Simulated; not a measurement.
# F2Ba2O2Cu, RPBE with spin-orbit coupling: a self-consistent calculation at fixed positions

Program: an electronic-structure code (development build), plane waves with its own PAW datasets. The cell is a known structure type with other elements put in, then strained and with its atoms displaced. It was generated, and needn't be a real material.

## Input

Lengths are in Å, energies in eV and positions fractional. Keys for the starting density, mixing and convergence are left out.

```yaml
crystal:
  lattice:
    - [0.004583, 4.125864, 0.001062]
    - [4.125045, 0.004583, 0.013562]
    - [2.041807, 2.063422, -7.008935]
  atoms:
    - { symbol: F, position: [0.731272, 0.238798, 0.511822] }
    - { symbol: F, position: [0.230932, 0.747106, 0.514503] }
    - { symbol: Ba, position: [0.383048, 0.341681, 0.264566] }
    - { symbol: Ba, position: [0.666487, 0.611087, 0.720116] }
    - { symbol: O, position: [0.463928, 0.02435, 0.003148] }
    - { symbol: O, position: [0.971538, 0.499551, 0.996627] }
    - { symbol: Cu, position: [0.032779, 0.02892, 0.981093], spin: 1, spin_axis: [0.26914, 0.27199, -0.92389] }
kpoints:
  mp_grid: { grid: [5, 5, 3], shift: [0.5, 0.5, 0.5] }
magnetization:
  noncollinear: true
  spin_orbit: true
scf:
  occupations: { method: fermi_dirac }
hamiltonian:
  pseudopotentials: { kind: paw_fr }
  xc: rpbe
basis:
  ecutwfc: 420
```

## Result

- Free energy: -21324.4052 eV per cell, -3046.3436 eV per atom (its zero depends on the PAW datasets)
- Energy extrapolated to zero smearing: -21324.3740 eV per cell
- Valence electrons: 65
- k-points at the start of the run: 75
- Spin: spinor wavefunctions, with every site's spin moment under 0.01 μB

Electrons near each atom are the smooth valence density's integral over a sphere (radii in Å: F 0.96, Ba 1.40, O 0.95, Cu 1.40). The spheres may overlap, only waves up to 11 Å⁻¹ are summed, and the values aren't ionic charges.

| Atom | Electrons |
|---|---|
| F 1 | 6.74 |
| F 2 | 6.74 |
| Ba 3 | 7.42 |
| Ba 4 | 7.48 |
| O 5 | 5.62 |
| O 6 | 5.60 |
| Cu 7 | 18.78 |

Long-wave Fourier components of the smooth valence density, as its integral over the cell times exp(-iG·r), in electrons:

| h k l | d, Å | Re | Im |
|---|---|---|---|
| 0 0 1 | 7.016 | 13.7 | 3.19 |
| 0 1 0 | 3.965 | 9.04 | -4.71 |
| 1 0 0 | 3.959 | 9.12 | -2.51 |
| 1 0 1 | 3.958 | 8.84 | -0.68 |
| 0 1 1 | 3.950 | 8.70 | -3.34 |
| 0 0 2 | 3.508 | 28.2 | 0.82 |
| 0 1 -1 | 3.104 | 20.0 | -4.27 |
| 1 0 -1 | 3.095 | 20.1 | -6.35 |
| 1 0 2 | 3.093 | 20.5 | 0.27 |
| 0 1 2 | 3.084 | 21.1 | 1.14 |
| 1 1 1 | 2.920 | 0.62 | -5.58 |
| 1 -1 0 | 2.914 | 1.11 | -5.57 |
| 1 1 0 | 2.701 | 13.8 | -4.61 |
| 1 -1 1 | 2.695 | 15.6 | -0.94 |

This state isn't known to be the ground state.
